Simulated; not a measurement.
# HoN5, r2SCAN: a self-consistent calculation at fixed positions

Program: an electronic-structure code (development build), plane waves with its own PAW datasets. The cell is a known structure type with other elements put in, then strained and with its atoms displaced. It was generated, and needn't be a real material.

## Input

Lengths are in Å, energies in eV and positions fractional. Keys for the starting density, mixing and convergence are left out.

```yaml
crystal:
  lattice:
    - [2.277123, 3.85685, 0.030982]
    - [-2.297329, 3.868516, 0.009827]
    - [0.01709, 0.019034, 3.669347]
  atoms:
    - { symbol: Ho, position: [0.10096, 0.913222, 0.021324] }
    - { symbol: "N", position: [0.290115, 0.340708, 0.017781] }
    - { symbol: "N", position: [0.666336, 0.640105, 0.955786] }
    - { symbol: "N", position: [0.470176, 0.512789, 0.473579] }
    - { symbol: "N", position: [0.528881, 0.967118, 0.457308] }
    - { symbol: "N", position: [0.98013, 0.530125, 0.538631] }
kpoints:
  mp_grid: { grid: [5, 5, 5], shift: [0.5, 0.0, 0.5] }
magnetization:
  spin_polarized: false
scf:
  occupations: { method: fermi_dirac }
  lower_state_search: standard
hamiltonian:
  pseudopotentials: { kind: paw }
  xc: r2scan
basis:
  ecutwfc: 500
```

## Result

- Free energy: -13237.7345 eV per cell, -2206.2891 eV per atom (its zero depends on the PAW datasets)
- Energy extrapolated to zero smearing: -13237.5820 eV per cell
- Valence electrons: 46
- k-points at the start of the run: 63
- Spin: not polarised

Electrons near each atom are the smooth valence density's integral over a sphere (radii in Å: Ho 1.40, N 1.02). The spheres may overlap, only waves up to 11 Å⁻¹ are summed, and the values aren't ionic charges.

| Atom | Electrons |
|---|---|
| Ho 1 | 18.95 |
| N 2 | 4.42 |
| N 3 | 4.43 |
| N 4 | 4.33 |
| N 5 | 4.30 |
| N 6 | 4.32 |

Long-wave Fourier components of the smooth valence density, as its integral over the cell times exp(-iG·r), in electrons:

| h k l | d, Å | Re | Im |
|---|---|---|---|
| 0 1 0 | 3.945 | 4.96 | 9.74 |
| 1 0 0 | 3.927 | 5.88 | -9.38 |
| 1 1 0 | 3.862 | 7.72 | -1.62 |
| 0 0 1 | 3.669 | 11.7 | -2.16 |
| 1 0 1 | 2.699 | 8.55 | -7.92 |
| 0 1 -1 | 2.690 | 9.95 | 7.55 |
| 0 1 1 | 2.683 | 10.1 | 2.15 |
| 1 1 1 | 2.674 | 12.8 | -4.17 |
| 1 0 -1 | 2.663 | 12.5 | -8.25 |
| 1 1 -1 | 2.646 | 11.1 | 0.06 |
| 1 -1 0 | 2.287 | 6.31 | -8.85 |
| 1 2 0 | 2.249 | 11.4 | 4.76 |
| 2 1 0 | 2.239 | 9.82 | -6.63 |
| 0 2 0 | 1.972 | 8.36 | 7.83 |

This state isn't known to be the ground state.
